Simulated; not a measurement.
# As4Se2, PBE: a self-consistent calculation at fixed positions

Program: an electronic-structure code (development build), plane waves with its own PAW datasets. The cell is a known structure type with other elements put in, then strained and with its atoms displaced. It was generated, and needn't be a real material.

## Input

Lengths are in Å, energies in eV and positions fractional. Keys for the starting density, mixing and convergence are left out.

```yaml
crystal:
  lattice:
    - [4.125695, 0.120154, -0.049115]
    - [0.120154, 4.023224, -0.183079]
    - [-0.100595, -0.37497, 8.610363]
  atoms:
    - { symbol: As, position: [0.01383, 0.575954, 0.339519] }
    - { symbol: As, position: [0.520087, 0.933951, 0.684254] }
    - { symbol: As, position: [0.990418, 0.968607, 0.041425] }
    - { symbol: As, position: [0.432187, 0.524415, 0.995716] }
    - { symbol: Se, position: [0.126398, 0.402345, 0.729621] }
    - { symbol: Se, position: [0.517112, 0.106123, 0.274568] }
kpoints:
  mp_grid: { grid: [5, 5, 2], shift: [0.0, 0.0, 0.0] }
magnetization:
  spin_polarized: false
scf:
  occupations: { method: fermi_dirac }
  lower_state_search: "off"
hamiltonian:
  pseudopotentials: { kind: paw }
  xc: pbe
basis:
  ecutwfc: 420
```

## Result

- Free energy: -30359.9743 eV per cell, -5059.9957 eV per atom (its zero depends on the PAW datasets)
- Energy extrapolated to zero smearing: -30359.9169 eV per cell
- Valence electrons: 92
- k-points at the start of the run: 26
- Spin: not polarised

Electrons near each atom are the smooth valence density's integral over a sphere (radii in Å: As 1.40, Se 1.40). The spheres may overlap, only waves up to 11 Å⁻¹ are summed, and the values aren't ionic charges.

| Atom | Electrons |
|---|---|
| As 1 | 13.58 |
| As 2 | 13.71 |
| As 3 | 13.77 |
| As 4 | 13.82 |
| Se 5 | 14.90 |
| Se 6 | 14.79 |

Long-wave Fourier components of the smooth valence density, as its integral over the cell times exp(-iG·r), in electrons:

| h k l | d, Å | Re | Im |
|---|---|---|---|
| 0 0 1 | 8.583 | 10.3 | -2.23 |
| 0 0 2 | 4.292 | -15.7 | -2.64 |
| 1 0 0 | 4.120 | -2.68 | -11.4 |
| 0 1 0 | 4.006 | -0.13 | -0.92 |
| 0 1 -1 | 3.759 | 0.30 | 5.93 |
| 1 0 -1 | 3.743 | -8.18 | -0.69 |
| 1 0 1 | 3.686 | 7.96 | -5.56 |
| 0 1 1 | 3.514 | 0.76 | -3.19 |
| 0 1 -2 | 3.066 | -3.50 | 26.6 |
| 1 0 -2 | 3.002 | 5.03 | -3.26 |
| 1 1 0 | 2.958 | -17.0 | 17.1 |
| 1 0 2 | 2.943 | 4.71 | 7.72 |
| 1 1 -1 | 2.868 | 16.0 | 8.54 |
| 0 0 3 | 2.861 | 43.7 | -10.6 |

This state isn't known to be the ground state.
